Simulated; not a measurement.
# Ca4Ni4Ge4H4, a composed functional: a self-consistent calculation at fixed positions

Program: an electronic-structure code (development build), plane waves with its own PAW datasets. The cell is a slab in vacuum. It was generated, and needn't be a real material.

## Input

Lengths are in Å, energies in eV and positions fractional. Keys for the starting density, mixing and convergence are left out.

```yaml
crystal:
  lattice:
    - [7.67168, 0.0, 0.0]
    - [0.030694, -3.924861, 0.0]
    - [0.0, 0.0, 22.89495135]
  atoms:
    - { symbol: Ca, position: [0.152629, 0.270106, 0.37421696] }
    - { symbol: Ca, position: [0.188967, 0.325183, 0.54237223] }
    - { symbol: Ca, position: [0.864251, 0.786224, 0.4555598] }
    - { symbol: Ca, position: [0.89229, 0.866327, 0.62873911] }
    - { symbol: Ni, position: [0.51952, 0.284522, 0.45743854] }
    - { symbol: Ni, position: [0.54743, 0.332635, 0.62839081] }
    - { symbol: Ni, position: [0.519983, 0.76519, 0.37126089] }
    - { symbol: Ni, position: [0.534473, 0.828692, 0.54241596] }
    - { symbol: Ge, position: [0.66533, 0.263556, 0.37246036] }
    - { symbol: Ge, position: [0.693096, 0.337567, 0.54304849] }
    - { symbol: Ge, position: [0.37074, 0.782787, 0.45773407] }
    - { symbol: Ge, position: [0.397474, 0.842445, 0.62750949] }
    - { symbol: H, position: [0.022321, 0.28586, 0.45539545] }
    - { symbol: H, position: [0.041475, 0.346662, 0.62843906] }
    - { symbol: H, position: [0.002859, 0.779009, 0.37177958] }
    - { symbol: H, position: [0.049775, 0.813664, 0.54439421] }
kpoints:
  mp_grid: { grid: [3, 5, 1], shift: [0.5, 0.5, 0.0] }
magnetization:
  spin_polarized: false
scf:
  occupations: { method: fermi_dirac }
  lower_state_search: "off"
hamiltonian:
  pseudopotentials: { kind: paw }
  xc: { exchange: { rpbe: 0.4, pbe: 0.6 }, correlation: lyp }
efield:
  axis: 3
  dipole_correction: true
basis:
  ecutwfc: 420
```

## Result

- Free energy: -47904.2717 eV per cell, -2994.0170 eV per atom (its zero depends on the PAW datasets)
- Energy extrapolated to zero smearing: -47904.1796 eV per cell
- Valence electrons: 172
- k-points at the start of the run: 8
- Spin: not polarised

Electrons near each atom are the smooth valence density's integral over a sphere (radii in Å: Ca 1.40, Ni 1.38, Ge 1.40, H 0.66). The spheres may overlap, only waves up to 11 Å⁻¹ are summed, and the values aren't ionic charges.

| Atom | Electrons |
|---|---|
| Ca 1 | 8.42 |
| Ca 2 | 8.53 |
| Ca 3 | 8.53 |
| Ca 4 | 8.42 |
| Ni 5 | 18.01 |
| Ni 6 | 17.76 |
| Ni 7 | 17.75 |
| Ni 8 | 18.02 |
| Ge 9 | 13.14 |
| Ge 10 | 13.32 |
| Ge 11 | 13.36 |
| Ge 12 | 13.13 |
| H 13 | 0.70 |
| H 14 | 0.67 |
| H 15 | 0.68 |
| H 16 | 0.69 |

Long-wave Fourier components of the smooth valence density, as the integral over the cell of the density times exp(-iG·r), in electrons:

| h k l | d, Å | Re | Im |
|---|---|---|---|
| 0 0 1 | 22.895 | -141 | 0.03 |
| 0 0 2 | 11.447 | 68.5 | 0.13 |
| 1 0 0 | 7.671 | -73.1 | 15.2 |
| 0 0 3 | 7.632 | 4.14 | -0.41 |
| 1 0 1 | 7.274 | 60.9 | -12.6 |
| 1 0 -1 | 7.274 | 59.3 | -11.7 |
| 1 0 2 | 6.373 | -28.7 | 5.27 |
| 1 0 -2 | 6.373 | -29.2 | 4.27 |
| 0 0 4 | 5.724 | -39.7 | 0.58 |
| 1 0 3 | 5.410 | -5.67 | 2.50 |
| 1 0 -3 | 5.410 | 1.32 | 2.22 |
| 1 0 4 | 4.588 | 25.2 | -6.72 |
| 1 0 -4 | 4.588 | 9.57 | -4.15 |
| 0 0 5 | 4.579 | 29.9 | -0.41 |

This state isn't known to be the ground state. Spin polarisation was switched off, and a magnetic state may lie much lower.
